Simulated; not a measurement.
# B4Lu2O2Sm, a composed functional: a self-consistent calculation at fixed positions

Program: an electronic-structure code (development build), plane waves with its own PAW datasets. The cell is a stack of two films. It was generated, and needn't be a real material.

## Input

Lengths are in Å, energies in eV and positions fractional. Keys for the starting density, mixing and convergence are left out.

```yaml
crystal:
  lattice:
    - [3.525938, 0.003013, -0.000239]
    - [-1.765579, -3.054928, 0.000507]
    - [-0.000723, -0.001353, 10.64674]
  atoms:
    - { symbol: B, position: [0.587059, 0.329477, 0.217803] }
    - { symbol: B, position: [0.598699, 0.314948, 0.524009] }
    - { symbol: B, position: [0.243298, 0.650107, 0.222701] }
    - { symbol: B, position: [0.264476, 0.64895, 0.514342] }
    - { symbol: Lu, position: [0.934118, 0.985915, 0.071317] }
    - { symbol: Lu, position: [0.925935, 0.990975, 0.371052] }
    - { symbol: O, position: [0.38677, 0.631806, 0.896172] }
    - { symbol: O, position: [0.021312, 0.957035, 0.733749] }
    - { symbol: Sm, position: [0.708063, 0.291876, 0.81008] }
kpoints:
  mp_grid: { grid: [6, 6, 2], shift: [0.5, 0.0, 0.5] }
magnetization:
  spin_polarized: false
scf:
  occupations: { method: fermi_dirac }
  lower_state_search: standard
hamiltonian:
  pseudopotentials: { kind: paw }
  xc: { exchange: r2scan, correlation: pbe }
basis:
  ecutwfc: 500
```

## Result

- Free energy: -39503.3875 eV per cell, -4389.2653 eV per atom (its zero depends on the PAW datasets)
- Energy extrapolated to zero smearing: -39503.2642 eV per cell
- Valence electrons: 90
- k-points at the start of the run: 36
- Spin: not polarised

Electrons near each atom are the smooth valence density's integral over a sphere (radii in Å: B 1.15, Lu 1.40, O 0.95, Sm 1.40). The spheres may overlap, only waves up to 11 Å⁻¹ are summed, and the values aren't ionic charges.

| Atom | Electrons |
|---|---|
| B 1 | 2.85 |
| B 2 | 2.58 |
| B 3 | 2.85 |
| B 4 | 2.60 |
| Lu 5 | 23.02 |
| Lu 6 | 23.19 |
| O 7 | 5.76 |
| O 8 | 5.75 |
| Sm 9 | 14.09 |

Long-wave Fourier components of the smooth valence density, as its integral over the cell times exp(-iG·r), in electrons:

| h k l | d, Å | Re | Im |
|---|---|---|---|
| 0 0 1 | 10.647 | 10.1 | -9.32 |
| 0 0 2 | 5.323 | -0.72 | 14.8 |
| 0 0 3 | 3.549 | 3.83 | -31.1 |
| 1 -1 0 | 3.056 | 26.6 | 9.76 |
| 0 1 0 | 3.053 | 30.8 | -1.62 |
| 1 0 0 | 3.051 | 27.8 | 18.4 |
| 1 -1 -1 | 2.937 | -8.01 | 22.4 |
| 1 -1 1 | 2.937 | 11.4 | -17.1 |
| 0 1 1 | 2.935 | 6.56 | -17.6 |
| 0 1 -1 | 2.935 | -4.93 | 18.1 |
| 1 0 1 | 2.933 | 2.98 | -14.3 |
| 1 0 -1 | 2.933 | -2.16 | 18.5 |
| 0 0 4 | 2.662 | -15.4 | -20.6 |
| 1 -1 -2 | 2.651 | 14.1 | 10.4 |

This state isn't known to be the ground state.
